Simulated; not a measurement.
# Ba8O7, r2SCAN: a self-consistent calculation at fixed positions

Program: an electronic-structure code (development build), plane waves with its own PAW datasets. The cell is a crystal's, with a point defect. It was generated, and needn't be a real material.

## Input

Lengths are in Å, energies in eV and positions fractional. Keys for the starting density, mixing and convergence are left out.

```yaml
crystal:
  lattice:
    - [0.0, 5.56047615, 5.56047615]
    - [5.56047615, 0.0, 5.56047615]
    - [5.56047615, 5.56047615, 0.0]
  atoms:
    - { symbol: Ba, position: [0.0, 0.0, 0.0] }
    - { symbol: Ba, position: [0.010920682, 0.010920682, 0.489079318], spin: 0.1667 }
    - { symbol: Ba, position: [0.010920682, 0.489079318, 0.010920682], spin: 0.1667 }
    - { symbol: Ba, position: [0.010920682, 0.489079318, 0.489079318], spin: 0.1667 }
    - { symbol: Ba, position: [0.489079318, 0.010920682, 0.010920682], spin: 0.1667 }
    - { symbol: Ba, position: [0.489079318, 0.010920682, 0.489079318], spin: 0.1667 }
    - { symbol: Ba, position: [0.489079318, 0.489079318, 0.010920682], spin: 0.1667 }
    - { symbol: Ba, position: [0.5, 0.5, 0.5] }
    - { symbol: O, position: [0.25, 0.25, 0.25] }
    - { symbol: O, position: [0.25, 0.25, 0.75] }
    - { symbol: O, position: [0.25, 0.75, 0.25] }
    - { symbol: O, position: [0.25, 0.75, 0.75] }
    - { symbol: O, position: [0.75, 0.25, 0.25] }
    - { symbol: O, position: [0.75, 0.25, 0.75] }
    - { symbol: O, position: [0.75, 0.75, 0.25] }
kpoints:
  mp_grid: { grid: [3, 3, 3], shift: [0.0, 0.0, 0.0] }
magnetization:
  spin_polarized: true
scf:
  occupations: { method: fermi_dirac, width: 0.0958 }
hamiltonian:
  pseudopotentials: { kind: paw }
  xc: r2scan
basis:
  ecutwfc: 500
total_charge: 1
```

## Result

- Free energy: -51726.1252 eV per cell, -3448.4083 eV per atom (its zero depends on the PAW datasets)
- Energy extrapolated to zero smearing: -51726.1181 eV per cell
- Valence electrons: 121
- k-points at the start of the run: 4
- Spin: collinear
- Total spin moment of the cell: about 1.0 μB

Electrons near each atom are the smooth valence density's integral over a sphere (radii in Å: Ba 1.40, O 0.95). The spheres may overlap, only waves up to 11 Å⁻¹ are summed, and the values aren't ionic charges. The spin moments are the program's own, from other spheres that don't overlap.

| Atom | Electrons | Spin moment, μB |
|---|---|---|
| Ba 1 | 7.39 | 0.00 |
| Ba 2 | 7.38 | 0.02 |
| Ba 3 | 7.38 | 0.02 |
| Ba 4 | 7.38 | 0.02 |
| Ba 5 | 7.38 | 0.02 |
| Ba 6 | 7.38 | 0.02 |
| Ba 7 | 7.38 | 0.02 |
| Ba 8 | 7.39 | 0.00 |
| O 9 | 5.67 | 0.04 |
| O 10 | 5.60 | 0.00 |
| O 11 | 5.60 | 0.00 |
| O 12 | 5.60 | 0.00 |
| O 13 | 5.60 | 0.00 |
| O 14 | 5.60 | 0.00 |
| O 15 | 5.60 | 0.00 |

Long-wave Fourier components of the smooth valence density, as its integral over the cell times exp(-iG·r), in electrons:

| h k l | d, Å | Re | Im |
|---|---|---|---|
| 0 0 1 | 6.421 | 0.00 | -8.90 |
| 0 1 0 | 6.421 | 0.00 | -8.90 |
| 1 0 0 | 6.421 | 0.00 | -8.90 |
| 1 1 1 | 6.421 | 0.00 | 8.90 |
| 0 1 1 | 5.561 | 5.78 | 0.00 |
| 1 0 1 | 5.561 | 5.78 | 0.00 |
| 1 1 0 | 5.561 | 5.78 | 0.00 |
| 0 1 -1 | 3.932 | -5.06 | 0.00 |
| 1 0 -1 | 3.932 | -5.06 | 0.00 |
| 1 1 2 | 3.932 | -5.06 | 0.00 |
| 1 -1 0 | 3.932 | -5.06 | 0.00 |
| 1 2 1 | 3.932 | -5.06 | 0.00 |
| 2 1 1 | 3.932 | -5.06 | 0.00 |
| 0 1 2 | 3.353 | 0.00 | 4.31 |

This state isn't known to be the ground state.
